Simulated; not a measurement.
# I4, ωPBEh: a self-consistent calculation at fixed positions

Program: an electronic-structure code (development build), plane waves with its own PAW datasets. The cell is a known structure type with other elements put in, then strained and with its atoms displaced. It was generated, and needn't be a real material.

## Input

Lengths are in Å, energies in eV and positions fractional. Keys for the starting density, mixing and convergence are left out.

```yaml
crystal:
  lattice:
    - [3.677708, 2.609324, 0.00246]
    - [3.665353, -2.59205, -0.058939]
    - [0.074938, -0.113898, -9.494761]
  atoms:
    - { symbol: I, position: [0.151144, 0.832931, 0.915245] }
    - { symbol: I, position: [0.358584, 0.583173, 0.375716] }
    - { symbol: I, position: [0.839115, 0.129496, 0.101394] }
    - { symbol: I, position: [0.692034, 0.371034, 0.611415] }
kpoints:
  mp_grid: { grid: [3, 3, 1], shift: [0, 0, 0] }
magnetization:
  spin_polarized: false
scf:
  occupations: { method: methfessel_paxton, width: 0.0258 }
hamiltonian:
  pseudopotentials: { kind: paw }
  xc: wpbeh
basis:
  ecutwfc: 420
```

## Result

The hybrid ran on the mesh above. Its free energy and density were then corrected to a 4×4×2 mesh, by adding the change that a PBE run showed between the two meshes.

- Free energy: -30054.4748 eV per cell, -7513.6187 eV per atom (its zero depends on the PAW datasets)
- Valence electrons: 68
- k-points at the start of the run: 5
- Spin: not polarised

Electrons near each atom are the smooth valence density's integral over a sphere (radii in Å: I 1.40). The spheres may overlap, only waves up to 11 Å⁻¹ are summed, and the values aren't ionic charges.

| Atom | Electrons |
|---|---|
| I 1 | 15.20 |
| I 2 | 15.02 |
| I 3 | 15.20 |
| I 4 | 15.01 |

Long-wave Fourier components of the smooth valence density, as its integral over the cell times exp(-iG·r), in electrons:

| h k l | d, Å | Re | Im |
|---|---|---|---|
| 0 0 1 | 9.492 | 3.00 | -2.34 |
| 0 0 2 | 4.746 | 12.9 | -0.91 |
| 1 0 0 | 4.254 | 1.61 | 2.46 |
| 0 1 0 | 4.234 | -4.62 | -1.06 |
| 0 1 1 | 3.908 | 25.0 | 4.52 |
| 1 0 -1 | 3.897 | 22.7 | -4.55 |
| 1 0 1 | 3.867 | 17.0 | 0.13 |
| 0 1 -1 | 3.826 | 26.1 | 4.22 |
| 1 1 0 | 3.671 | 44.5 | 3.11 |
| 1 1 1 | 3.442 | 9.31 | 1.59 |
| 1 1 -1 | 3.406 | -3.09 | 4.71 |
| 0 1 2 | 3.205 | -25.1 | -3.38 |
| 1 0 -2 | 3.184 | -30.1 | 2.93 |
| 0 0 3 | 3.164 | 9.01 | 2.17 |

This state isn't known to be the ground state.
